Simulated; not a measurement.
# Mn3Rh3F3, PBE: a self-consistent calculation at fixed positions

Program: an electronic-structure code (development build), plane waves with its own PAW datasets. The cell is a known structure type with other elements put in, at an estimated volume. It was generated, and needn't be a real material.

## Input

Lengths are in Å, energies in eV and positions fractional. Keys for the starting density, mixing and convergence are left out.

```yaml
crystal:
  lattice:
    - [5.947136, 0.0, 0.0]
    - [-2.973568, 5.150374, 0.0]
    - [0.0, 0.0, 3.407539]
  atoms:
    - { symbol: Mn, position: [0.58, 0.0, 0.5] }
    - { symbol: Mn, position: [0.42, 0.42, 0.5] }
    - { symbol: Mn, position: [0.0, 0.58, 0.5] }
    - { symbol: Rh, position: [0.255, 0.0, 0.0] }
    - { symbol: Rh, position: [0.745, 0.745, 0.0] }
    - { symbol: Rh, position: [0.0, 0.255, 0.0] }
    - { symbol: F, position: [0.0, 0.0, 0.5] }
    - { symbol: F, position: [0.3333, 0.6667, 0.0] }
    - { symbol: F, position: [0.6667, 0.3333, 0.0] }
kpoints:
  mp_grid: { grid: [4, 4, 5], shift: [0.0, 0.0, 0.0] }
magnetization:
  spin_polarized: false
scf:
  occupations: { method: fermi_dirac }
  lower_state_search: "off"
hamiltonian:
  pseudopotentials: { kind: paw }
  xc: pbe
basis:
  ecutwfc: 420
```

## Result

- Free energy: -33316.5082 eV per cell, -3701.8342 eV per atom (its zero depends on the PAW datasets)
- Energy extrapolated to zero smearing: -33316.1670 eV per cell
- Valence electrons: 117
- k-points at the start of the run: 21
- Spin: not polarised

Electrons near each atom are the smooth valence density's integral over a sphere (radii in Å: Mn 1.40, Rh 1.40, F 0.96). The spheres may overlap, only waves up to 11 Å⁻¹ are summed, and the values aren't ionic charges.

| Atom | Electrons |
|---|---|
| Mn 1 | 14.31 |
| Mn 2 | 14.31 |
| Mn 3 | 14.31 |
| Rh 4 | 16.35 |
| Rh 5 | 16.35 |
| Rh 6 | 16.35 |
| F 7 | 6.74 |
| F 8 | 6.69 |
| F 9 | 6.69 |

Long-wave Fourier components of the smooth valence density, as its integral over the cell times exp(-iG·r), in electrons:

| h k l | d, Å | Re | Im |
|---|---|---|---|
| 0 1 0 | 5.150 | 3.64 | 0.00 |
| 1 0 0 | 5.150 | 3.64 | 0.00 |
| 1 -1 0 | 5.150 | 3.63 | 0.00 |
| 0 0 1 | 3.408 | 7.43 | 0.00 |
| 1 1 0 | 2.974 | -7.94 | -3.30 |
| 1 -2 0 | 2.974 | -7.94 | -3.30 |
| 2 -1 0 | 2.974 | -7.94 | 3.30 |
| 0 1 1 | 2.842 | 6.74 | 0.00 |
| 0 1 -1 | 2.842 | 6.74 | 0.00 |
| 1 0 1 | 2.842 | 6.74 | 0.00 |
| 1 0 -1 | 2.842 | 6.74 | 0.00 |
| 1 -1 1 | 2.842 | 6.74 | 0.00 |
| 1 -1 -1 | 2.842 | 6.74 | 0.00 |
| 0 2 0 | 2.575 | 10.2 | 0.00 |

This state isn't known to be the ground state.
